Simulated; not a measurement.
# Pd3Pb, PBE: a self-consistent calculation at fixed positions

Program: an electronic-structure code (development build), plane waves with its own PAW datasets. The cell is a known structure type with other elements put in, at an estimated volume. It was generated, and needn't be a real material.

## Input

Lengths are in Å, energies in eV and positions fractional. Keys for the starting density, mixing and convergence are left out.

```yaml
crystal:
  lattice:
    - [4.125643, 0.0, 0.0]
    - [0.0, 4.125643, 0.0]
    - [0.0, 0.0, 4.125643]
  atoms:
    - { symbol: Pd, position: [0.0, 0.5, 0.5] }
    - { symbol: Pd, position: [0.5, 0.0, 0.5] }
    - { symbol: Pd, position: [0.5, 0.5, 0.0] }
    - { symbol: Pb, position: [0.0, 0.0, 0.0] }
kpoints:
  mp_grid: { grid: [4, 4, 4], shift: [0.0, 0.0, 0.0] }
magnetization:
  spin_polarized: false
scf:
  occupations: { method: fermi_dirac, width: 0.0408 }
  lower_state_search: "off"
hamiltonian:
  pseudopotentials: { kind: paw }
  xc: pbe
basis:
  ecutwfc: 420
```

## Result

- Free energy: -32826.0744 eV per cell, -8206.5186 eV per atom (its zero depends on the PAW datasets)
- Energy extrapolated to zero smearing: -32826.0708 eV per cell
- Valence electrons: 68
- k-points at the start of the run: 10
- Spin: not polarised

Electrons near each atom are the smooth valence density's integral over a sphere (radii in Å: Pd 1.40, Pb 1.40). The spheres may overlap, only waves up to 11 Å⁻¹ are summed, and the values aren't ionic charges.

| Atom | Electrons |
|---|---|
| Pd 1 | 17.24 |
| Pd 2 | 17.24 |
| Pd 3 | 17.24 |
| Pb 4 | 12.07 |

Long-wave Fourier components of the smooth valence density, as its integral over the cell times exp(-iG·r), in electrons:

| h k l | d, Å | Re | Im |
|---|---|---|---|
| 0 0 1 | 4.126 | -4.49 | 0.00 |
| 0 1 0 | 4.126 | -4.49 | 0.00 |
| 1 0 0 | 4.126 | -4.49 | 0.00 |
| 0 1 1 | 2.917 | -4.14 | 0.00 |
| 0 1 -1 | 2.917 | -4.14 | 0.00 |
| 1 0 1 | 2.917 | -4.14 | 0.00 |
| 1 0 -1 | 2.917 | -4.14 | 0.00 |
| 1 1 0 | 2.917 | -4.14 | 0.00 |
| 1 -1 0 | 2.917 | -4.14 | 0.00 |
| 1 1 1 | 2.382 | 33.6 | 0.00 |
| 1 1 -1 | 2.382 | 33.6 | 0.00 |
| 1 -1 1 | 2.382 | 33.6 | 0.00 |
| 1 -1 -1 | 2.382 | 33.6 | 0.00 |
| 0 0 2 | 2.063 | 27.8 | 0.00 |

This state isn't known to be the ground state.
